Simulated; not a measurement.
# Pb2Sb2O4Cl2, a composed functional: a self-consistent calculation at fixed positions

Program: an electronic-structure code (development build), plane waves with its own PAW datasets. The cell is strained, with displaced atoms. It was generated, and needn't be a real material.

## Input

Lengths are in Å, energies in eV and positions fractional. Keys for the starting density, mixing and convergence are left out.

```yaml
crystal:
  lattice:
    - [5.356625, 0.038161, 0.003206]
    - [2.636613, -5.643994, -0.054475]
    - [-0.003118, -0.049901, -5.462585]
  atoms:
    - { symbol: Pb, position: [0.394494, 0.232373, 0.764285] }
    - { symbol: Pb, position: [0.660076, 0.745182, 0.220013] }
    - { symbol: Sb, position: [0.073566, 0.835891, 0.767353] }
    - { symbol: Sb, position: [0.921832, 0.149643, 0.242223] }
    - { symbol: O, position: [0.26306, 0.985009, 0.004397] }
    - { symbol: O, position: [0.800682, 0.993901, 0.490936] }
    - { symbol: O, position: [0.750424, 0.001348, 0.002039] }
    - { symbol: O, position: [0.19257, 0.016529, 0.485853] }
    - { symbol: Cl, position: [0.733099, 0.504989, 0.738545] }
    - { symbol: Cl, position: [0.269089, 0.506809, 0.242195] }
kpoints:
  mp_grid: { grid: [3, 2, 2], shift: [0, 0, 0] }
magnetization:
  spin_polarized: false
scf:
  occupations: { method: gaussian, width: 0.0937 }
hamiltonian:
  pseudopotentials: { kind: paw }
  xc:
    exchange: pbe
    correlation: pbe
    exx: { coeff: 0.139, omega: 0.126 }
basis:
  ecutwfc: 420
```

## Result

The hybrid ran on the mesh above. Its free energy and density were then corrected to a 4×3×4 mesh, by adding the change that a PBE run showed between the two meshes.

- Free energy: -41219.4300 eV per cell, -4121.9430 eV per atom (its zero depends on the PAW datasets)
- Valence electrons: 96
- k-points at the start of the run: 8
- Spin: not polarised

Electrons near each atom are the smooth valence density's integral over a sphere (radii in Å: Pb 1.40, Sb 1.40, O 0.95, Cl 1.28). The spheres may overlap, only waves up to 11 Å⁻¹ are summed, and the values aren't ionic charges.

| Atom | Electrons |
|---|---|
| Pb 1 | 11.92 |
| Pb 2 | 11.97 |
| Sb 3 | 13.29 |
| Sb 4 | 13.76 |
| O 5 | 5.76 |
| O 6 | 5.85 |
| O 7 | 5.85 |
| O 8 | 5.82 |
| Cl 9 | 6.25 |
| Cl 10 | 6.26 |

Long-wave Fourier components of the smooth valence density, as its integral over the cell times exp(-iG·r), in electrons:

| h k l | d, Å | Re | Im |
|---|---|---|---|
| 0 1 0 | 5.662 | 25.0 | 1.20 |
| 0 0 1 | 5.462 | 4.80 | -1.01 |
| 1 0 0 | 4.869 | 8.75 | 2.77 |
| 1 1 0 | 4.815 | 8.53 | 2.63 |
| 0 1 1 | 3.969 | 1.85 | 1.77 |
| 0 1 -1 | 3.894 | 0.07 | 2.68 |
| 1 0 -1 | 3.651 | -16.9 | 2.45 |
| 1 1 1 | 3.625 | -15.5 | 0.35 |
| 1 0 1 | 3.618 | 9.36 | -2.29 |
| 1 1 -1 | 3.599 | 9.53 | 0.73 |
| 1 -1 0 | 3.107 | 16.1 | -2.42 |
| 1 2 0 | 3.065 | 11.9 | -0.18 |
| 0 2 0 | 2.831 | 3.05 | -2.89 |
| 0 0 2 | 2.731 | -18.2 | -0.18 |

This state isn't known to be the ground state.
